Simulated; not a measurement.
# I2N2Cs2, a composed functional: a self-consistent calculation at fixed positions

Program: an electronic-structure code (development build), plane waves with its own PAW datasets. The cell is a known structure type with other elements put in, at an estimated volume. It was generated, and needn't be a real material.

## Input

Lengths are in Å, energies in eV and positions fractional. Keys for the starting density, mixing and convergence are left out.

```yaml
crystal:
  lattice:
    - [4.341246, 0.0, 0.0]
    - [0.0, 4.341246, 0.0]
    - [0.0, 0.0, 10.016419]
  atoms:
    - { symbol: I, position: [0.0, 0.5, 0.669] }
    - { symbol: I, position: [0.5, 0.0, 0.331] }
    - { symbol: "N", position: [0.0, 0.0, 0.0] }
    - { symbol: "N", position: [0.5, 0.5, 0.0] }
    - { symbol: Cs, position: [0.0, 0.5, 0.121] }
    - { symbol: Cs, position: [0.5, 0.0, 0.879] }
kpoints:
  mp_grid: { grid: [4, 4, 2], shift: [0.0, 0.0, 0.0] }
magnetization:
  spin_polarized: false
scf:
  occupations: { method: gaussian, width: 0.0328 }
  lower_state_search: "off"
hamiltonian:
  pseudopotentials: { kind: paw }
  xc: { exchange: r2scan, correlation: pbesol }
basis:
  ecutwfc: 500
```

## Result

- Free energy: -27228.7974 eV per cell, -4538.1329 eV per atom (its zero depends on the PAW datasets)
- Energy extrapolated to zero smearing: -27228.7937 eV per cell
- Valence electrons: 62
- k-points at the start of the run: 12
- Spin: not polarised

Electrons near each atom are the smooth valence density's integral over a sphere (radii in Å: I 1.40, N 1.02, Cs 1.40). The spheres may overlap, only waves up to 11 Å⁻¹ are summed, and the values aren't ionic charges.

| Atom | Electrons |
|---|---|
| I 1 | 14.99 |
| I 2 | 14.99 |
| N 3 | 4.46 |
| N 4 | 4.46 |
| Cs 5 | 6.75 |
| Cs 6 | 6.75 |

Long-wave Fourier components of the smooth valence density, as its integral over the cell times exp(-iG·r), in electrons:

| h k l | d, Å | Re | Im |
|---|---|---|---|
| 0 0 1 | 10.016 | 5.54 | 0.00 |
| 0 0 2 | 5.008 | -5.21 | 0.00 |
| 0 1 1 | 3.983 | 0.00 | -15.3 |
| 0 1 -1 | 3.983 | 0.00 | 15.3 |
| 1 0 1 | 3.983 | 0.00 | 15.3 |
| 1 0 -1 | 3.983 | 0.00 | -15.3 |
| 0 0 3 | 3.339 | 24.4 | 0.00 |
| 0 1 2 | 3.280 | 0.00 | 25.4 |
| 0 1 -2 | 3.280 | 0.00 | -25.4 |
| 1 0 2 | 3.280 | 0.00 | -25.4 |
| 1 0 -2 | 3.280 | 0.00 | 25.4 |
| 1 1 0 | 3.070 | -19.8 | 0.00 |
| 1 -1 0 | 3.070 | -19.8 | 0.00 |
| 1 1 1 | 2.935 | 12.1 | 0.00 |

This state isn't known to be the ground state.
